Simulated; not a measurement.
# Ni2La3N3B2, r2SCAN +U: a self-consistent calculation at fixed positions

Program: an electronic-structure code (development build), plane waves with its own PAW datasets. The cell is a slab in vacuum. It was generated, and needn't be a real material.

## Input

Lengths are in Å, energies in eV and positions fractional. Keys for the starting density, mixing and convergence are left out.

```yaml
crystal:
  lattice:
    - [3.72943, 0.0, 0.0]
    - [-0.022022, -3.710861, 0.0]
    - [0.0, 0.0, 24.72411922]
  atoms:
    - { symbol: Ni, position: [0.904589, 0.401872, 0.45110637], spin: 2.0 }
    - { symbol: Ni, position: [0.449717, 0.938005, 0.44501149], spin: 2.0 }
    - { symbol: La, position: [0.937749, 0.922555, 0.54820423] }
    - { symbol: La, position: [0.474885, 0.381953, 0.34379385] }
    - { symbol: "N", position: [0.431994, 0.430102, 0.54866322] }
    - { symbol: "N", position: [0.9151, 0.93839, 0.35348778] }
    - { symbol: "N", position: [0.941249, 0.9447, 0.65620616] }
    - { symbol: La, position: [0.439237, 0.426134, 0.65095735] }
    - { symbol: B, position: [0.436474, 0.463768, 0.47004079] }
    - { symbol: B, position: [0.951109, 0.962527, 0.43081344] }
kpoints:
  mp_grid: { grid: [5, 5, 1], shift: [0.5, 0.5, 0.0] }
magnetization:
  spin_polarized: true
scf:
  occupations: { method: fermi_dirac }
hamiltonian:
  pseudopotentials: { kind: paw }
  xc: r2scan
  hubbard: { projectors: atomic, sites: [{ species: Ni, l: d, u_eff: 2.12 }] }
efield:
  axis: 3
  dipole_correction: true
basis:
  ecutwfc: 500
```

## Result

- Free energy: -31956.6213 eV per cell, -3195.6621 eV per atom (its zero depends on the PAW datasets)
- Energy extrapolated to zero smearing: -31956.5798 eV per cell
- Valence electrons: 90
- k-points at the start of the run: 13
- Spin: collinear, with every site's spin moment under 0.01 μB

Electrons near each atom are the smooth valence density's integral over a sphere (radii in Å: Ni 1.38, La 1.40, N 1.02, B 1.15). The spheres may overlap, only waves up to 11 Å⁻¹ are summed, and the values aren't ionic charges.

| Atom | Electrons |
|---|---|
| Ni 1 | 18.79 |
| Ni 2 | 18.72 |
| La 3 | 8.29 |
| La 4 | 8.24 |
| N 5 | 4.78 |
| N 6 | 4.74 |
| N 7 | 4.70 |
| La 8 | 8.24 |
| B 9 | 3.21 |
| B 10 | 3.48 |

Long-wave Fourier components of the smooth valence density, as its integral over the cell times exp(-iG·r), in electrons:

| h k l | d, Å | Re | Im |
|---|---|---|---|
| 0 0 1 | 24.724 | -72.7 | -8.57 |
| 0 0 2 | 12.362 | 34.7 | 15.9 |
| 0 0 3 | 8.241 | -3.52 | -21.4 |
| 0 0 4 | 6.181 | -5.36 | 24.4 |
| 0 0 5 | 4.945 | -0.64 | -24.2 |
| 0 0 6 | 4.121 | 2.98 | 20.9 |
| 1 0 0 | 3.729 | -3.36 | 4.82 |
| 0 1 0 | 3.711 | 1.77 | -5.24 |
| 1 0 1 | 3.688 | 4.29 | -2.44 |
| 1 0 -1 | 3.688 | -0.29 | -6.19 |
| 0 1 1 | 3.670 | -3.64 | 2.43 |
| 0 1 -1 | 3.670 | 0.04 | 5.28 |
| 1 0 2 | 3.570 | -2.79 | 0.76 |
| 1 0 -2 | 3.570 | 4.28 | 5.38 |

This state isn't known to be the ground state.
